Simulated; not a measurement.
# PtSn, PBE: a self-consistent calculation at fixed positions

Program: an electronic-structure code (development build), plane waves with its own PAW datasets. The system is an isolated atom, molecule or cluster in a periodic box.

## Input

Lengths are in Å, energies in eV and positions fractional. Keys for the starting density, mixing and convergence are left out.

```yaml
crystal:
  lattice:
    - [6.801926, 0.0, 0.0]
    - [0.0, 10.809286, 0.0]
    - [0.0, 0.0, 7.760069]
  atoms:
    - { symbol: Pt, position: [0.063376, 0.559773, 0.82888] }
    - { symbol: Sn, position: [0.277026, 0.878478, 0.895792] }
kpoints:
  mp_grid: { grid: [1, 1, 1], shift: [0.0, 0.0, 0.0] }
magnetization:
  spin_polarized: false
scf:
  occupations: { method: fermi_dirac }
  lower_state_search: "off"
hamiltonian:
  pseudopotentials: { kind: paw }
  xc: pbe
basis:
  ecutwfc: 420
```

## Result

- Free energy: -18539.7936 eV per cell, -9269.8968 eV per atom (its zero depends on the PAW datasets)
- Energy extrapolated to zero smearing: -18539.5912 eV per cell
- Valence electrons: 32
- k-points at the start of the run: 1
- Spin: not polarised

Electrons near each atom are the smooth valence density's integral over a sphere (radii in Å: Pt 1.40, Sn 1.40). The spheres may overlap, only waves up to 11 Å⁻¹ are summed, and the values aren't ionic charges.

| Atom | Electrons |
|---|---|
| Pt 1 | 16.49 |
| Sn 2 | 11.88 |

Long-wave Fourier components of the smooth valence density, as its integral over the cell times exp(-iG·r), in electrons:

| h k l | d, Å | Re | Im |
|---|---|---|---|
| 0 1 0 | 10.809 | -6.90 | 15.5 |
| 0 0 1 | 7.760 | 17.8 | 22.3 |
| 1 0 0 | 6.802 | 13.0 | -18.3 |
| 0 1 1 | 6.304 | -10.5 | 1.44 |
| 0 1 -1 | 6.304 | 9.92 | 17.2 |
| 1 1 0 | 5.757 | -4.64 | 1.49 |
| 1 -1 0 | 5.757 | -24.9 | -6.59 |
| 0 2 0 | 5.405 | 11.6 | 0.60 |
| 1 0 1 | 5.115 | 16.9 | -0.48 |
| 1 0 -1 | 5.115 | -6.73 | -22.5 |
| 1 1 1 | 4.623 | -3.75 | -7.51 |
| 1 1 -1 | 4.623 | 3.40 | 3.21 |
| 1 -1 1 | 4.623 | -10.0 | -22.8 |
| 1 -1 -1 | 4.623 | -17.3 | 12.9 |

This state isn't known to be the ground state.
